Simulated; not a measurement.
# Pt6Tb2, PBE: a self-consistent calculation at fixed positions

Program: an electronic-structure code (development build), plane waves with its own PAW datasets. The cell matches entry 1523784 of the Crystallography Open Database, at 1.007 times its volume per atom.

## Input

Lengths are in Å, energies in eV and positions fractional. Keys for the starting density, mixing and convergence are left out.

```yaml
crystal:
  lattice:
    - [4.09187808, 4.09187808, 0.0]
    - [0.0, 4.09187808, 4.09187808]
    - [4.09187808, 0.0, 4.09187808]
  atoms:
    - { symbol: Pt, position: [0.0, 0.5, 0.0] }
    - { symbol: Pt, position: [0.5, 0.0, 0.5] }
    - { symbol: Pt, position: [0.0, 0.0, 0.5] }
    - { symbol: Pt, position: [0.5, 0.5, 0.0] }
    - { symbol: Pt, position: [0.0, 0.5, 0.5] }
    - { symbol: Pt, position: [0.5, 0.0, 0.0] }
    - { symbol: Tb, position: [0.0, 0.0, 0.0], spin: 6.0 }
    - { symbol: Tb, position: [0.5, 0.5, 0.5], spin: -6.0 }
kpoints:
  mp_grid: { grid: [4, 4, 4], shift: [0.0, 0.0, 0.0] }
magnetization:
  spin_polarized: true
scf:
  occupations: { method: fermi_dirac }
hamiltonian:
  pseudopotentials: { kind: paw }
  xc: pbe
basis:
  ecutwfc: 420
```

## Result

- Free energy: -95033.4028 eV per cell, -11879.1754 eV per atom (its zero depends on the PAW datasets)
- Energy extrapolated to zero smearing: -95033.1682 eV per cell
- Valence electrons: 146
- k-points at the start of the run: 36 (the crystal's symmetry wasn't imposed)
- Spin: collinear
- Total spin moment of the cell: about 0.0 μB

Electrons near each atom are the smooth valence density's integral over a sphere (radii in Å: Pt 1.40, Tb 1.40). The spheres may overlap, only waves up to 11 Å⁻¹ are summed, and the values aren't ionic charges. The spin moments are the program's own, from other spheres that don't overlap.

| Atom | Electrons | Spin moment, μB |
|---|---|---|
| Pt 1 | 17.02 | 0.00 |
| Pt 2 | 17.02 | 0.00 |
| Pt 3 | 17.02 | 0.00 |
| Pt 4 | 17.02 | 0.00 |
| Pt 5 | 17.02 | 0.00 |
| Pt 6 | 17.02 | 0.00 |
| Tb 7 | 17.00 | 6.04 |
| Tb 8 | 17.00 | -6.04 |

Long-wave Fourier components of the smooth valence density, as its integral over the cell times exp(-iG·r), in electrons:

| h k l | d, Å | Re | Im |
|---|---|---|---|
| 0 1 1 | 4.092 | 0.99 | 0.00 |
| 1 0 1 | 4.092 | 0.99 | 0.00 |
| 1 1 0 | 4.092 | 0.99 | 0.00 |
| 0 1 -1 | 2.893 | 1.34 | 0.00 |
| 1 0 -1 | 2.893 | 1.34 | 0.00 |
| 1 1 2 | 2.893 | 1.34 | 0.00 |
| 1 -1 0 | 2.893 | 1.34 | 0.00 |
| 1 2 1 | 2.893 | 1.34 | 0.00 |
| 2 1 1 | 2.893 | 1.34 | 0.00 |
| 0 0 2 | 2.362 | 67.8 | 0.00 |
| 0 2 0 | 2.362 | 67.8 | 0.00 |
| 2 0 0 | 2.362 | 67.8 | 0.00 |
| 2 2 2 | 2.362 | 67.8 | 0.00 |
| 0 2 2 | 2.046 | 55.2 | 0.00 |

This state isn't known to be the ground state. An open f shell has many self-consistent states, and a run often ends in a higher one.
